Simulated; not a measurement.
# La4Mg8, a composed functional: a self-consistent calculation at fixed positions

Program: an electronic-structure code (development build), plane waves with its own PAW datasets. The cell is strained, with displaced atoms. It was generated, and needn't be a real material.

## Input

Lengths are in Å, energies in eV and positions fractional. Keys for the starting density, mixing and convergence are left out.

```yaml
crystal:
  lattice:
    - [-8.694754, 4.132789, 4.34963]
    - [4.364976, 0.048917, 4.335911]
    - [4.45642, 4.3934, -0.042526]
  atoms:
    - { symbol: La, position: [0.055759, 0.160097, 0.201409] }
    - { symbol: La, position: [0.578998, 0.676364, 0.700358] }
    - { symbol: La, position: [0.445385, 0.338598, 0.284821] }
    - { symbol: La, position: [0.903909, 0.788695, 0.789907] }
    - { symbol: Mg, position: [0.255093, 0.755757, 0.746577] }
    - { symbol: Mg, position: [0.737666, 0.253439, 0.215634] }
    - { symbol: Mg, position: [0.00971, 0.516086, 0.496645] }
    - { symbol: Mg, position: [0.524701, 0.032419, 0.010088] }
    - { symbol: Mg, position: [0.26409, 0.75814, 0.276674] }
    - { symbol: Mg, position: [0.768102, 0.238577, 0.752453] }
    - { symbol: Mg, position: [0.277186, 0.248699, 0.759292] }
    - { symbol: Mg, position: [0.751136, 0.759911, 0.229415] }
kpoints:
  mp_grid: { grid: [2, 4, 4], shift: [0.5, 0.5, 0.5] }
magnetization:
  spin_polarized: false
scf:
  occupations: { method: gaussian, width: 0.2695 }
  lower_state_search: "off"
hamiltonian:
  pseudopotentials: { kind: paw }
  xc: { exchange: { rpw86: 0.89, pbe: 0.11 }, correlation: lda }
basis:
  ecutwfc: 420
```

## Result

- Free energy: -41021.2669 eV per cell, -3418.4389 eV per atom (its zero depends on the PAW datasets)
- Energy extrapolated to zero smearing: -41021.0637 eV per cell
- Valence electrons: 124
- k-points at the start of the run: 16
- Spin: not polarised

Electrons near each atom are the smooth valence density's integral over a sphere (radii in Å: La 1.40, Mg 1.40). The spheres may overlap, only waves up to 11 Å⁻¹ are summed, and the values aren't ionic charges.

| Atom | Electrons |
|---|---|
| La 1 | 8.21 |
| La 2 | 8.30 |
| La 3 | 8.23 |
| La 4 | 8.27 |
| Mg 5 | 8.94 |
| Mg 6 | 9.07 |
| Mg 7 | 8.95 |
| Mg 8 | 9.04 |
| Mg 9 | 8.94 |
| Mg 10 | 9.01 |
| Mg 11 | 8.96 |
| Mg 12 | 9.03 |

Long-wave Fourier components of the smooth valence density, as its integral over the cell times exp(-iG·r), in electrons:

| h k l | d, Å | Re | Im |
|---|---|---|---|
| 1 0 0 | 9.898 | -2.86 | 4.62 |
| 1 -1 -1 | 5.306 | 0.91 | -0.86 |
| 0 0 1 | 5.286 | 2.19 | -0.39 |
| 0 1 0 | 5.238 | 0.16 | 0.46 |
| 1 0 -1 | 5.113 | -14.9 | 5.04 |
| 0 1 1 | 5.047 | 12.3 | -7.97 |
| 1 -1 0 | 4.972 | -11.4 | -1.55 |
| 2 0 0 | 4.949 | -16.2 | 2.64 |
| 2 -1 -1 | 4.377 | 2.16 | 3.61 |
| 1 1 0 | 4.350 | 0.88 | 4.15 |
| 1 0 1 | 4.314 | -4.69 | 6.40 |
| 2 0 -1 | 4.045 | 3.29 | 3.44 |
| 1 1 1 | 3.971 | -0.96 | -1.45 |
| 2 -1 0 | 3.926 | -2.90 | 2.48 |

This state isn't known to be the ground state.
